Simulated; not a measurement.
# TeBrBi, a composed functional: a self-consistent calculation at fixed positions

Program: an electronic-structure code (development build), plane waves with its own PAW datasets. The cell is a known structure type with other elements put in, then strained and with its atoms displaced. It was generated, and needn't be a real material.

## Input

Lengths are in Å, energies in eV and positions fractional. Keys for the starting density, mixing and convergence are left out.

```yaml
crystal:
  lattice:
    - [4.181606, 0.000134, -0.070625]
    - [-2.090687, 3.718094, 0.031642]
    - [-0.111073, -0.006667, 6.702476]
  atoms:
    - { symbol: Te, position: [0.618605, 0.323061, 0.396736] }
    - { symbol: Br, position: [0.371482, 0.686936, 0.778793] }
    - { symbol: Bi, position: [0.977041, 0.923594, 0.975601] }
kpoints:
  mp_grid: { grid: [5, 5, 3], shift: [0.0, 0.0, 0.0] }
magnetization:
  spin_polarized: false
scf:
  occupations: { method: fermi_dirac, width: 0.0335 }
  lower_state_search: "off"
hamiltonian:
  pseudopotentials: { kind: paw }
  xc: { exchange: r2scan, correlation: pbe }
basis:
  ecutwfc: 500
```

## Result

- Free energy: -22194.5295 eV per cell, -7398.1765 eV per atom (its zero depends on the PAW datasets)
- Energy extrapolated to zero smearing: -22194.5267 eV per cell
- Valence electrons: 38
- k-points at the start of the run: 38
- Spin: not polarised

Electrons near each atom are the smooth valence density's integral over a sphere (radii in Å: Te 1.40, Br 1.40, Bi 1.40). The spheres may overlap, only waves up to 11 Å⁻¹ are summed, and the values aren't ionic charges.

| Atom | Electrons |
|---|---|
| Te 1 | 13.89 |
| Br 2 | 6.21 |
| Bi 3 | 12.66 |

Long-wave Fourier components of the smooth valence density, as its integral over the cell times exp(-iG·r), in electrons:

| h k l | d, Å | Re | Im |
|---|---|---|---|
| 0 0 1 | 6.700 | 2.31 | -1.05 |
| 0 1 0 | 3.718 | 2.00 | -1.93 |
| 1 0 0 | 3.644 | -1.33 | 5.96 |
| 1 -1 0 | 3.644 | 4.27 | -9.98 |
| 0 0 2 | 3.350 | 7.87 | 13.8 |
| 0 1 -1 | 3.254 | 19.7 | 8.94 |
| 0 1 1 | 3.248 | 1.73 | 14.1 |
| 1 0 -1 | 3.242 | 7.48 | -8.14 |
| 1 -1 -1 | 3.240 | 18.2 | 3.73 |
| 1 -1 1 | 3.164 | 1.61 | 6.89 |
| 1 0 1 | 3.161 | 19.4 | -1.06 |
| 1 0 -2 | 2.504 | 10.5 | 7.72 |
| 1 -1 -2 | 2.501 | -1.24 | -5.07 |
| 0 1 -2 | 2.491 | -0.21 | 1.07 |

This state isn't known to be the ground state.
